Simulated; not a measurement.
# Cr6Ge2Ga2, HSE06: a self-consistent calculation at fixed positions

Program: an electronic-structure code (development build), plane waves with its own PAW datasets. The cell is a known structure type with other elements put in, at an estimated volume. It was generated, and needn't be a real material.

## Input

Lengths are in Å, energies in eV and positions fractional. Keys for the starting density, mixing and convergence are left out.

```yaml
crystal:
  lattice:
    - [5.633741, 0.0, 0.0]
    - [0.0, 5.633741, 0.0]
    - [0.0, 0.0, 4.205129]
  atoms:
    - { symbol: Cr, position: [0.2041, 0.7041, 0.0655] }
    - { symbol: Cr, position: [0.7041, 0.7959, 0.9345] }
    - { symbol: Cr, position: [0.7959, 0.2959, 0.0655] }
    - { symbol: Cr, position: [0.2959, 0.2041, 0.9345] }
    - { symbol: Ge, position: [0.0, 0.5, 0.548] }
    - { symbol: Ge, position: [0.5, 0.0, 0.452] }
    - { symbol: Cr, position: [0.0, 0.0, 0.5] }
    - { symbol: Cr, position: [0.5, 0.5, 0.5] }
    - { symbol: Ga, position: [0.0, 0.0, 0.0] }
    - { symbol: Ga, position: [0.5, 0.5, 0.0] }
kpoints:
  mp_grid: { grid: [2, 2, 3], shift: [0, 0, 0] }
magnetization:
  spin_polarized: false
scf:
  occupations: { method: fermi_dirac }
hamiltonian:
  pseudopotentials: { kind: paw }
  xc: hse06
basis:
  ecutwfc: 420
```

## Result

The hybrid ran on the mesh above. Its free energy and density were then corrected to a 3×3×4 mesh, by adding the change that a PBE run showed between the two meshes.

- Free energy: -36396.0056 eV per cell, -3639.6006 eV per atom (its zero depends on the PAW datasets)
- Valence electrons: 138
- k-points at the start of the run: 6
- Spin: not polarised

Electrons near each atom are the smooth valence density's integral over a sphere (radii in Å: Cr 1.40, Ge 1.40, Ga 1.40). The spheres may overlap, only waves up to 11 Å⁻¹ are summed, and the values aren't ionic charges.

| Atom | Electrons |
|---|---|
| Cr 1 | 14.04 |
| Cr 2 | 14.04 |
| Cr 3 | 14.04 |
| Cr 4 | 14.04 |
| Ge 5 | 12.96 |
| Ge 6 | 12.96 |
| Cr 7 | 13.83 |
| Cr 8 | 13.83 |
| Ga 9 | 14.58 |
| Ga 10 | 14.58 |

Long-wave Fourier components of the smooth valence density, as its integral over the cell times exp(-iG·r), in electrons:

| h k l | d, Å | Re | Im |
|---|---|---|---|
| 0 0 1 | 4.205 | 18.5 | 0.00 |
| 1 1 0 | 3.984 | 17.2 | 0.00 |
| 1 -1 0 | 3.984 | 17.2 | 0.00 |
| 0 1 1 | 3.370 | 0.00 | -1.43 |
| 0 1 -1 | 3.370 | 0.00 | 1.43 |
| 1 0 1 | 3.370 | 0.00 | 1.43 |
| 1 0 -1 | 3.370 | 0.00 | -1.43 |
| 1 1 1 | 2.892 | 15.0 | -13.6 |
| 1 1 -1 | 2.892 | 15.0 | 13.6 |
| 1 -1 1 | 2.892 | 15.0 | 13.6 |
| 1 -1 -1 | 2.892 | 15.0 | -13.6 |
| 0 2 0 | 2.817 | 24.1 | 0.00 |
| 2 0 0 | 2.817 | 24.1 | 0.00 |
| 1 2 0 | 2.519 | -17.2 | 0.00 |

This state isn't known to be the ground state.
